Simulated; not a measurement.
# GaHSnBa, PBE: a self-consistent calculation at fixed positions

Program: an electronic-structure code (development build), plane waves with its own PAW datasets. The cell matches entry 4124025 of the Crystallography Open Database, at 0.979 times its volume per atom.

## Input

Lengths are in Å, energies in eV and positions fractional. Keys for the starting density, mixing and convergence are left out.

```yaml
crystal:
  lattice:
    - [4.558449, 0.0, 0.0]
    - [-2.279224, 3.947734, 0.0]
    - [0.0, 0.0, 5.386761]
  atoms:
    - { symbol: Ga, position: [0.6667, 0.3333, 0.5877] }
    - { symbol: H, position: [0.6667, 0.3333, 0.9092] }
    - { symbol: Sn, position: [0.3333, 0.6667, 0.4594] }
    - { symbol: Ba, position: [0.0, 0.0, 0.0] }
kpoints:
  mp_grid: { grid: [5, 5, 4], shift: [0.0, 0.0, 0.5] }
magnetization:
  spin_polarized: false
scf:
  occupations: { method: fermi_dirac }
  lower_state_search: "off"
hamiltonian:
  pseudopotentials: { kind: paw }
  xc: pbe
basis:
  ecutwfc: 420
```

## Result

- Free energy: -15774.6735 eV per cell, -3943.6684 eV per atom (its zero depends on the PAW datasets)
- Energy extrapolated to zero smearing: -15774.6716 eV per cell
- Valence electrons: 38
- k-points at the start of the run: 30
- Spin: not polarised

Electrons near each atom are the smooth valence density's integral over a sphere (radii in Å: Ga 1.40, H 0.66, Sn 1.40, Ba 1.40). The spheres may overlap, only waves up to 11 Å⁻¹ are summed, and the values aren't ionic charges.

| Atom | Electrons |
|---|---|
| Ga 1 | 12.11 |
| H 2 | 0.67 |
| Sn 3 | 12.34 |
| Ba 4 | 7.36 |

Long-wave Fourier components of the smooth valence density, as its integral over the cell times exp(-iG·r), in electrons:

| h k l | d, Å | Re | Im |
|---|---|---|---|
| 0 0 1 | 5.387 | -13.3 | 3.52 |
| 1 0 0 | 3.948 | -5.54 | 0.96 |
| 0 1 0 | 3.948 | -5.54 | -0.96 |
| 1 -1 0 | 3.948 | -5.55 | -0.96 |
| 1 0 1 | 3.184 | 5.09 | -0.72 |
| 1 0 -1 | 3.184 | 18.1 | 2.37 |
| 0 1 1 | 3.184 | 18.1 | -2.37 |
| 0 1 -1 | 3.184 | 5.09 | 0.72 |
| 1 -1 1 | 3.184 | 18.1 | -2.37 |
| 1 -1 -1 | 3.184 | 5.10 | 0.72 |
| 0 0 2 | 2.693 | 13.2 | -3.44 |
| 1 1 0 | 2.279 | 16.0 | 0.00 |
| 2 -1 0 | 2.279 | 16.0 | 0.00 |
| 1 -2 0 | 2.279 | 16.0 | 0.00 |

This state isn't known to be the ground state.
